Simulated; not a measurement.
# N2F5H6Ga2, r2SCAN: a self-consistent calculation at fixed positions

Program: an electronic-structure code (development build), plane waves with its own PAW datasets. The cell is a crystal's, with a point defect. It was generated, and needn't be a real material.

## Input

Lengths are in Å, energies in eV and positions fractional. Keys for the starting density, mixing and convergence are left out.

```yaml
crystal:
  lattice:
    - [-5.389178, -0.046967, 0.136195]
    - [-0.046967, -5.540054, 0.022818]
    - [-0.099882, 2.749358, 4.981259]
  atoms:
    - { symbol: "N", position: [0.76567, 0.346301, 0.181817] }
    - { symbol: "N", position: [0.239915, 0.842248, 0.179574] }
    - { symbol: F, position: [0.724706, 0.958507, 0.414492] }
    - { symbol: F, position: [0.500973, 0.405631, 0.809351] }
    - { symbol: F, position: [0.505374, 0.908357, 0.81027] }
    - { symbol: H, position: [0.714008, 0.542362, 0.271125] }
    - { symbol: H, position: [0.290076, 0.717307, 0.259489] }
    - { symbol: H, position: [0.281148, 0.047233, 0.270771] }
    - { symbol: H, position: [0.713396, 0.226529, 0.272067] }
    - { symbol: Ga, position: [0.748881, 0.152376, 0.805284] }
    - { symbol: Ga, position: [0.253246, 0.651914, 0.802012] }
    - { symbol: H, position: [0.934895, 0.367465, 0.232391] }
    - { symbol: H, position: [0.066595, 0.869207, 0.241519] }
    - { symbol: F, position: [0.99919, 0.387369, 0.774994] }
    - { symbol: F, position: [0.99751, 0.891085, 0.779709] }
kpoints:
  mp_grid: { grid: [4, 4, 4], shift: [0.5, 0.0, 0.5] }
magnetization:
  spin_polarized: false
scf:
  occupations: { method: fermi_dirac }
  lower_state_search: "off"
hamiltonian:
  pseudopotentials: { kind: paw }
  xc: r2scan
basis:
  ecutwfc: 500
```

## Result

- Free energy: -12500.4117 eV per cell, -833.3608 eV per atom (its zero depends on the PAW datasets)
- Energy extrapolated to zero smearing: -12500.3750 eV per cell
- Valence electrons: 77
- k-points at the start of the run: 32
- Spin: not polarised

Electrons near each atom are the smooth valence density's integral over a sphere (radii in Å: N 1.02, F 0.96, H 0.66, Ga 1.40). The spheres may overlap, only waves up to 11 Å⁻¹ are summed, and the values aren't ionic charges.

| Atom | Electrons |
|---|---|
| N 1 | 5.66 |
| N 2 | 5.62 |
| F 3 | 6.72 |
| F 4 | 6.79 |
| F 5 | 6.78 |
| H 6 | 1.01 |
| H 7 | 0.92 |
| H 8 | 0.92 |
| H 9 | 0.88 |
| Ga 10 | 13.08 |
| Ga 11 | 12.76 |
| H 12 | 1.09 |
| H 13 | 1.06 |
| F 14 | 6.77 |
| F 15 | 6.78 |

Long-wave Fourier components of the smooth valence density, as its integral over the cell times exp(-iG·r), in electrons:

| h k l | d, Å | Re | Im |
|---|---|---|---|
| 1 0 0 | 5.384 | 0.08 | 6.85 |
| 0 0 1 | 4.988 | 12.0 | 29.7 |
| 0 1 0 | 4.859 | 6.21 | 1.54 |
| 0 1 -1 | 4.827 | -6.09 | 1.65 |
| 1 0 1 | 3.753 | 1.71 | -5.15 |
| 1 1 0 | 3.679 | 21.3 | 11.0 |
| 1 -1 1 | 3.611 | -21.4 | -11.0 |
| 1 1 -1 | 3.577 | 23.2 | -11.8 |
| 1 0 -1 | 3.571 | -4.02 | -4.51 |
| 1 -1 0 | 3.539 | -22.6 | 11.9 |
| 0 1 1 | 2.861 | -3.30 | -3.79 |
| 0 1 -2 | 2.841 | 3.67 | -4.43 |
| 0 2 -1 | 2.770 | -8.41 | 0.14 |
| 2 0 0 | 2.692 | -8.68 | -1.36 |

This state isn't known to be the ground state.
